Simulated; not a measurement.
# AgBrSe2, PBE: a self-consistent calculation at fixed positions

Program: an electronic-structure code (development build), plane waves with its own PAW datasets. The cell is a known structure type with other elements put in, then strained and with its atoms displaced. It was generated, and needn't be a real material.

## Input

Lengths are in Å, energies in eV and positions fractional. Keys for the starting density, mixing and convergence are left out.

```yaml
crystal:
  lattice:
    - [1.991392, 3.446454, -0.002546]
    - [-1.990395, 3.445879, -0.001935]
    - [-1.9919, 1.143462, 7.634503]
  atoms:
    - { symbol: Ag, position: [0.155527, 0.732828, 0.486945] }
    - { symbol: Br, position: [0.986218, 0.940476, 0.962403] }
    - { symbol: Se, position: [0.312292, 0.443235, 0.80439] }
    - { symbol: Se, position: [0.691937, 0.461365, 0.237183] }
kpoints:
  mp_grid: { grid: [5, 5, 3], shift: [0.0, 0.0, 0.5] }
magnetization:
  spin_polarized: false
scf:
  occupations: { method: cold, width: 0.1174 }
  lower_state_search: "off"
hamiltonian:
  pseudopotentials: { kind: paw }
  xc: pbe
basis:
  ecutwfc: 420
```

## Result

- Free energy: -21309.4439 eV per cell, -5327.3610 eV per atom (its zero depends on the PAW datasets)
- Energy extrapolated to zero smearing: -21309.4497 eV per cell
- Valence electrons: 58
- k-points at the start of the run: 38
- Spin: not polarised

Electrons near each atom are the smooth valence density's integral over a sphere (radii in Å: Ag 1.40, Br 1.40, Se 1.40). The spheres may overlap, only waves up to 11 Å⁻¹ are summed, and the values aren't ionic charges.

| Atom | Electrons |
|---|---|
| Ag 1 | 17.92 |
| Br 2 | 6.05 |
| Se 3 | 15.00 |
| Se 4 | 14.70 |

Long-wave Fourier components of the smooth valence density, as its integral over the cell times exp(-iG·r), in electrons:

| h k l | d, Å | Re | Im |
|---|---|---|---|
| 0 0 1 | 7.635 | -5.59 | -0.95 |
| 0 0 2 | 3.817 | -3.98 | 9.93 |
| 1 0 0 | 3.409 | 2.40 | -10.9 |
| 0 1 1 | 3.409 | 1.80 | -12.1 |
| 1 1 0 | 3.409 | 20.5 | 12.3 |
| 1 0 -1 | 3.303 | -25.9 | 8.57 |
| 0 1 0 | 3.301 | -20.3 | 7.77 |
| 1 1 1 | 3.299 | -26.5 | -10.5 |
| 1 1 -1 | 2.954 | 11.8 | 1.90 |
| 0 1 2 | 2.953 | 18.5 | 14.8 |
| 1 0 1 | 2.953 | 12.4 | 8.05 |
| 1 0 -2 | 2.756 | 6.20 | -11.8 |
| 0 1 -1 | 2.755 | -2.30 | -13.7 |
| 1 1 2 | 2.752 | -4.77 | 10.5 |

This state isn't known to be the ground state.
